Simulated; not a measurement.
# PrN, a composed functional: a self-consistent calculation at fixed positions

Program: an electronic-structure code (development build), plane waves with its own PAW datasets. The cell is a known structure type with other elements put in, then strained and with its atoms displaced. It was generated, and needn't be a real material.

## Input

Lengths are in Å, energies in eV and positions fractional. Keys for the starting density, mixing and convergence are left out.

```yaml
crystal:
  lattice:
    - [-0.004014, 2.580392, 2.574487]
    - [2.58193, -0.005352, 2.575826]
    - [2.578786, 2.578586, -0.002208]
  atoms:
    - { symbol: Pr, position: [0.037111, 0.986656, 0.981268] }
    - { symbol: "N", position: [0.462035, 0.475709, 0.575156] }
kpoints:
  mp_grid: { grid: [6, 6, 6], shift: [0.0, 0.5, 0.0] }
magnetization:
  spin_polarized: false
scf:
  occupations: { method: fermi_dirac }
  lower_state_search: standard
hamiltonian:
  pseudopotentials: { kind: paw }
  xc: { exchange: r2scan, correlation: pbe }
basis:
  ecutwfc: 500
```

## Result

- Free energy: -7334.7130 eV per cell, -3667.3565 eV per atom (its zero depends on the PAW datasets)
- Energy extrapolated to zero smearing: -7334.6245 eV per cell
- Valence electrons: 18
- k-points at the start of the run: 108
- Spin: not polarised

Electrons near each atom are the smooth valence density's integral over a sphere (radii in Å: Pr 1.40, N 1.02). The spheres may overlap, only waves up to 11 Å⁻¹ are summed, and the values aren't ionic charges.

| Atom | Electrons |
|---|---|
| Pr 1 | 10.46 |
| N 2 | 4.81 |

Long-wave Fourier components of the smooth valence density, as its integral over the cell times exp(-iG·r), in electrons:

| h k l | d, Å | Re | Im |
|---|---|---|---|
| 0 1 0 | 2.983 | 2.04 | -0.07 |
| 1 0 0 | 2.981 | 1.96 | -2.12 |
| 0 0 1 | 2.978 | 2.36 | 2.27 |
| 1 1 1 | 2.975 | 2.01 | 0.11 |
| 0 1 1 | 2.582 | 7.16 | -0.11 |
| 1 0 1 | 2.582 | 7.30 | -1.21 |
| 1 1 0 | 2.576 | 7.10 | 0.54 |
| 1 -1 0 | 1.829 | 3.29 | -0.39 |
| 0 1 -1 | 1.825 | 3.04 | 0.92 |
| 1 0 -1 | 1.824 | 2.83 | 0.50 |
| 1 2 1 | 1.823 | 3.33 | 0.21 |
| 1 1 2 | 1.823 | 3.09 | -0.73 |
| 2 1 1 | 1.823 | 3.26 | -0.18 |
| 1 -1 1 | 1.558 | -0.32 | 0.28 |

This state isn't known to be the ground state.
